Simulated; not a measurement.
# PbPt6Li8, PBE: a self-consistent calculation at fixed positions

Program: an electronic-structure code (development build), plane waves with its own PAW datasets. The cell is a known structure type with other elements put in, at an estimated volume. It was generated, and needn't be a real material.

## Input

Lengths are in Å, energies in eV and positions fractional. Keys for the starting density, mixing and convergence are left out.

```yaml
crystal:
  lattice:
    - [6.025448, 0.0, 0.0]
    - [-3.012724, 5.218192, 0.0]
    - [0.0, -3.478791, 5.663465]
  atoms:
    - { symbol: Pb, position: [0.0, 0.0, 0.0] }
    - { symbol: Pt, position: [0.3975, 0.154, 0.2505] }
    - { symbol: Pt, position: [0.0965, 0.494, 0.2505] }
    - { symbol: Pt, position: [0.7565, 0.853, 0.2505] }
    - { symbol: Pt, position: [0.6025, 0.846, 0.7495] }
    - { symbol: Pt, position: [0.9035, 0.506, 0.7495] }
    - { symbol: Pt, position: [0.2435, 0.147, 0.7495] }
    - { symbol: Li, position: [0.3506, 0.7012, 0.0518] }
    - { symbol: Li, position: [0.6494, 0.2988, 0.9482] }
    - { symbol: Li, position: [0.4929, 0.5958, 0.3597] }
    - { symbol: Li, position: [0.7639, 0.2568, 0.3597] }
    - { symbol: Li, position: [0.1029, 0.8668, 0.3597] }
    - { symbol: Li, position: [0.5071, 0.4042, 0.6403] }
    - { symbol: Li, position: [0.2361, 0.7432, 0.6403] }
    - { symbol: Li, position: [0.8971, 0.1332, 0.6403] }
kpoints:
  mp_grid: { grid: [4, 4, 3], shift: [0.0, 0.0, 0.0] }
magnetization:
  spin_polarized: false
scf:
  occupations: { method: cold, width: 0.1379 }
  lower_state_search: "off"
hamiltonian:
  pseudopotentials: { kind: paw }
  xc: pbe
basis:
  ecutwfc: 420
```

## Result

- Free energy: -88669.8240 eV per cell, -5911.3216 eV per atom (its zero depends on the PAW datasets)
- Energy extrapolated to zero smearing: -88669.8278 eV per cell
- Valence electrons: 146
- k-points at the start of the run: 26
- Spin: not polarised

Electrons near each atom are the smooth valence density's integral over a sphere (radii in Å: Pb 1.40, Pt 1.40, Li 1.40). The spheres may overlap, only waves up to 11 Å⁻¹ are summed, and the values aren't ionic charges.

| Atom | Electrons |
|---|---|
| Pb 1 | 13.17 |
| Pt 2 | 17.37 |
| Pt 3 | 17.37 |
| Pt 4 | 17.37 |
| Pt 5 | 17.37 |
| Pt 6 | 17.37 |
| Pt 7 | 17.37 |
| Li 8 | 3.79 |
| Li 9 | 3.79 |
| Li 10 | 5.15 |
| Li 11 | 5.15 |
| Li 12 | 5.15 |
| Li 13 | 5.15 |
| Li 14 | 5.15 |
| Li 15 | 5.15 |

Long-wave Fourier components of the smooth valence density, as its integral over the cell times exp(-iG·r), in electrons:

| h k l | d, Å | Re | Im |
|---|---|---|---|
| 0 0 1 | 5.663 | 6.10 | 0.00 |
| 0 1 -1 | 4.988 | 9.22 | 0.00 |
| 1 0 0 | 4.988 | 9.22 | 0.00 |
| 1 -1 0 | 4.988 | 9.22 | 0.00 |
| 0 1 0 | 4.446 | 12.7 | 0.00 |
| 1 0 -1 | 4.446 | 12.7 | 0.00 |
| 1 -1 1 | 4.446 | 12.7 | 0.00 |
| 0 1 -2 | 3.294 | 2.12 | 0.00 |
| 1 0 1 | 3.294 | 2.11 | 0.00 |
| 1 -1 -1 | 3.294 | 2.11 | 0.00 |
| 1 1 -1 | 3.013 | -26.7 | 0.00 |
| 1 -2 1 | 3.013 | -26.7 | 0.00 |
| 2 -1 0 | 3.013 | -26.7 | 0.00 |
| 0 1 1 | 2.848 | 7.12 | 0.00 |

This state isn't known to be the ground state.
